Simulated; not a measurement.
# O4Ni2, a composed functional: a self-consistent calculation at fixed positions

Program: an electronic-structure code (development build), plane waves with its own PAW datasets. The cell is a known structure type with other elements put in, then strained and with its atoms displaced. It was generated, and needn't be a real material.

## Input

Lengths are in Å, energies in eV and positions fractional. Keys for the starting density, mixing and convergence are left out.

```yaml
crystal:
  lattice:
    - [4.325934, -0.097704, -0.012417]
    - [-0.097704, 4.370115, -0.039127]
    - [-0.008547, -0.026933, 3.045622]
  atoms:
    - { symbol: O, position: [0.287656, 0.282991, 0.990904], spin: 0.0 }
    - { symbol: O, position: [0.150128, 0.826435, 0.437558], spin: 0.0 }
    - { symbol: O, position: [0.756421, 0.702256, 0.011936], spin: 0.0 }
    - { symbol: O, position: [0.808676, 0.187959, 0.508539], spin: 0.0 }
    - { symbol: Ni, position: [0.006623, 0.970929, 0.046393], spin: 2.0 }
    - { symbol: Ni, position: [0.546475, 0.527107, 0.492376], spin: 2.0 }
kpoints:
  mp_grid: { grid: [4, 4, 6], shift: [0, 0, 0] }
magnetization:
  spin_polarized: true
scf:
  occupations: { method: fermi_dirac, width: 0.0386 }
hamiltonian:
  pseudopotentials: { kind: paw }
  xc:
    exchange: hjs_pbesol
    correlation: pbesol
    exx: { coeff: 0.224, omega: 0.233 }
basis:
  ecutwfc: 420
```

## Result

- Free energy: -13863.3425 eV per cell, -2310.5571 eV per atom (its zero depends on the PAW datasets)
- Energy extrapolated to zero smearing: -13863.3425 eV per cell
- Valence electrons: 60
- k-points at the start of the run: 52
- Spin: collinear
- Total spin moment of the cell: about 4.0 μB

Electrons near each atom are the smooth valence density's integral over a sphere (radii in Å: O 0.95, Ni 1.38). The spheres may overlap, only waves up to 11 Å⁻¹ are summed, and the values aren't ionic charges. The spin moments are the program's own, from other spheres that don't overlap.

| Atom | Electrons | Spin moment, μB |
|---|---|---|
| O 1 | 5.50 | 0.76 |
| O 2 | 5.81 | 0.50 |
| O 3 | 5.92 | 0.19 |
| O 4 | 5.56 | -0.06 |
| Ni 5 | 20.83 | 0.60 |
| Ni 6 | 17.91 | 1.59 |

Long-wave Fourier components of the smooth valence density, as its integral over the cell times exp(-iG·r), in electrons:

| h k l | d, Å | Re | Im |
|---|---|---|---|
| 0 1 0 | 4.366 | 1.65 | 5.02 |
| 1 0 0 | 4.323 | 4.46 | 4.71 |
| 1 -1 0 | 3.143 | 30.4 | -7.20 |
| 0 0 1 | 3.045 | -0.34 | -6.08 |
| 1 1 0 | 3.005 | 25.6 | -2.68 |
| 0 1 -1 | 2.519 | 15.8 | 3.93 |
| 1 0 -1 | 2.497 | 19.9 | -0.80 |
| 1 0 1 | 2.482 | 18.2 | -8.19 |
| 0 1 1 | 2.477 | 21.0 | -2.80 |
| 1 -1 1 | 2.196 | 7.44 | -5.04 |
| 0 2 0 | 2.183 | 10.8 | 0.07 |
| 1 -1 -1 | 2.178 | 11.5 | 1.41 |
| 2 0 0 | 2.161 | 10.5 | -6.25 |
| 1 1 -1 | 2.157 | -12.0 | 11.1 |

This state isn't known to be the ground state.
